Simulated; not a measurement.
# Pd4Sb7, LDA with spin-orbit coupling: a self-consistent calculation at fixed positions

Program: an electronic-structure code (development build), plane waves with its own PAW datasets. The cell is a crystal's, with a point defect. It was generated, and needn't be a real material.

## Input

Lengths are in Å, energies in eV and positions fractional. Keys for the starting density, mixing and convergence are left out.

```yaml
crystal:
  lattice:
    - [6.314055, -0.018176, -0.025932]
    - [-0.018176, 6.286671, -0.088913]
    - [-0.025932, -0.088913, 6.291887]
  atoms:
    - { symbol: Pd, position: [0.013214, 0.976127, 0.984213] }
    - { symbol: Pd, position: [0.495345, 0.010665, 0.50063] }
    - { symbol: Pd, position: [0.488887, 0.508029, 0.023483] }
    - { symbol: Pd, position: [0.98975, 0.485948, 0.508474] }
    - { symbol: Sb, position: [0.38337, 0.355811, 0.362793] }
    - { symbol: Sb, position: [0.131699, 0.608323, 0.86713] }
    - { symbol: Sb, position: [0.60121, 0.876106, 0.113737] }
    - { symbol: Sb, position: [0.623411, 0.621567, 0.624888] }
    - { symbol: Sb, position: [0.881401, 0.391902, 0.115344] }
    - { symbol: Sb, position: [0.118032, 0.865216, 0.38708] }
    - { symbol: Sb, position: [0.37445, 0.109907, 0.860254] }
kpoints:
  mp_grid: { grid: [3, 3, 3], shift: [0.5, 0.5, 0.0] }
magnetization:
  noncollinear: true
  spin_orbit: true
scf:
  occupations: { method: cold, width: 0.0254 }
hamiltonian:
  pseudopotentials: { kind: paw_fr }
  xc: lda
basis:
  ecutwfc: 420
```

## Result

- Free energy: -71754.3138 eV per cell, -6523.1194 eV per atom (its zero depends on the PAW datasets)
- Energy extrapolated to zero smearing: -71754.3136 eV per cell
- Valence electrons: 177
- k-points at the start of the run: 14
- Spin: spinor wavefunctions, with every site's spin moment under 0.01 μB

Electrons near each atom are the smooth valence density's integral over a sphere (radii in Å: Pd 1.40, Sb 1.40). The spheres may overlap, only waves up to 11 Å⁻¹ are summed, and the values aren't ionic charges.

| Atom | Electrons |
|---|---|
| Pd 1 | 17.41 |
| Pd 2 | 17.61 |
| Pd 3 | 17.73 |
| Pd 4 | 17.51 |
| Sb 5 | 13.35 |
| Sb 6 | 13.40 |
| Sb 7 | 13.32 |
| Sb 8 | 13.20 |
| Sb 9 | 13.23 |
| Sb 10 | 13.01 |
| Sb 11 | 13.35 |

Long-wave Fourier components of the smooth valence density, as its integral over the cell times exp(-iG·r), in electrons:

| h k l | d, Å | Re | Im |
|---|---|---|---|
| 1 0 0 | 6.314 | -10.7 | -12.5 |
| 0 0 1 | 6.290 | 8.86 | -6.47 |
| 0 1 0 | 6.285 | -9.88 | 10.0 |
| 0 1 -1 | 4.510 | 9.95 | 1.59 |
| 1 0 -1 | 4.475 | -1.06 | 3.00 |
| 1 -1 0 | 4.468 | -3.49 | -15.4 |
| 1 1 0 | 4.441 | -14.0 | -1.88 |
| 1 0 1 | 4.438 | 9.94 | 2.01 |
| 0 1 1 | 4.384 | -2.30 | -1.91 |
| 1 1 -1 | 3.673 | 28.4 | 7.92 |
| 1 -1 1 | 3.667 | 28.1 | 7.93 |
| 1 -1 -1 | 3.618 | 16.8 | 12.1 |
| 1 1 1 | 3.584 | 30.5 | -7.86 |
| 2 0 0 | 3.157 | 52.6 | -6.79 |

This state isn't known to be the ground state.
